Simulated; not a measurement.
# CdBr2, r2SCAN: a self-consistent calculation at fixed positions

Program: an electronic-structure code (development build), plane waves with its own PAW datasets. The cell is a known structure type with other elements put in, at an estimated volume. It was generated, and needn't be a real material.

## Input

Lengths are in Å, energies in eV and positions fractional. Keys for the starting density, mixing and convergence are left out.

```yaml
crystal:
  lattice:
    - [1.264221, -3.887414, 0.0]
    - [0.0, 2.149272, -3.477195]
    - [6.608903, 0.0, 0.0]
  atoms:
    - { symbol: Cd, position: [0.0, 0.0, 0.0] }
    - { symbol: Br, position: [0.5, 0.75, 0.75] }
    - { symbol: Br, position: [0.5, 0.25, 0.25] }
kpoints:
  mp_grid: { grid: [5, 5, 3], shift: [0.5, 0.0, 0.0] }
magnetization:
  spin_polarized: false
scf:
  occupations: { method: fermi_dirac }
  lower_state_search: "off"
hamiltonian:
  pseudopotentials: { kind: paw }
  xc: r2scan
basis:
  ecutwfc: 500
```

## Result

- Free energy: -13857.0731 eV per cell, -4619.0244 eV per atom (its zero depends on the PAW datasets)
- Energy extrapolated to zero smearing: -13857.0731 eV per cell
- Valence electrons: 34
- k-points at the start of the run: 24
- Spin: not polarised

Electrons near each atom are the smooth valence density's integral over a sphere (radii in Å: Cd 1.40, Br 1.40). The spheres may overlap, only waves up to 11 Å⁻¹ are summed, and the values aren't ionic charges.

| Atom | Electrons |
|---|---|
| Cd 1 | 18.50 |
| Br 2 | 6.08 |
| Br 3 | 6.08 |

Long-wave Fourier components of the smooth valence density, as its integral over the cell times exp(-iG·r), in electrons:

| h k l | d, Å | Re | Im |
|---|---|---|---|
| 0 0 1 | 6.173 | 17.8 | 0.00 |
| 1 0 1 | 3.477 | 14.6 | 0.00 |
| 0 1 0 | 3.477 | 14.6 | 0.00 |
| 1 -1 0 | 3.477 | 14.6 | 0.00 |
| 1 0 0 | 3.307 | 7.47 | 0.00 |
| 0 1 1 | 3.307 | 7.47 | 0.00 |
| 1 -1 1 | 3.307 | 7.47 | 0.00 |
| 0 0 2 | 3.087 | 7.70 | 0.00 |
| 0 1 -1 | 2.812 | 17.9 | 0.00 |
| 1 0 2 | 2.812 | 17.9 | 0.00 |
| 1 -1 -1 | 2.812 | 17.9 | 0.00 |
| 0 1 2 | 2.559 | 11.9 | 0.00 |
| 1 0 -1 | 2.559 | 11.9 | 0.00 |
| 1 -1 2 | 2.559 | 11.9 | 0.00 |

This state isn't known to be the ground state.
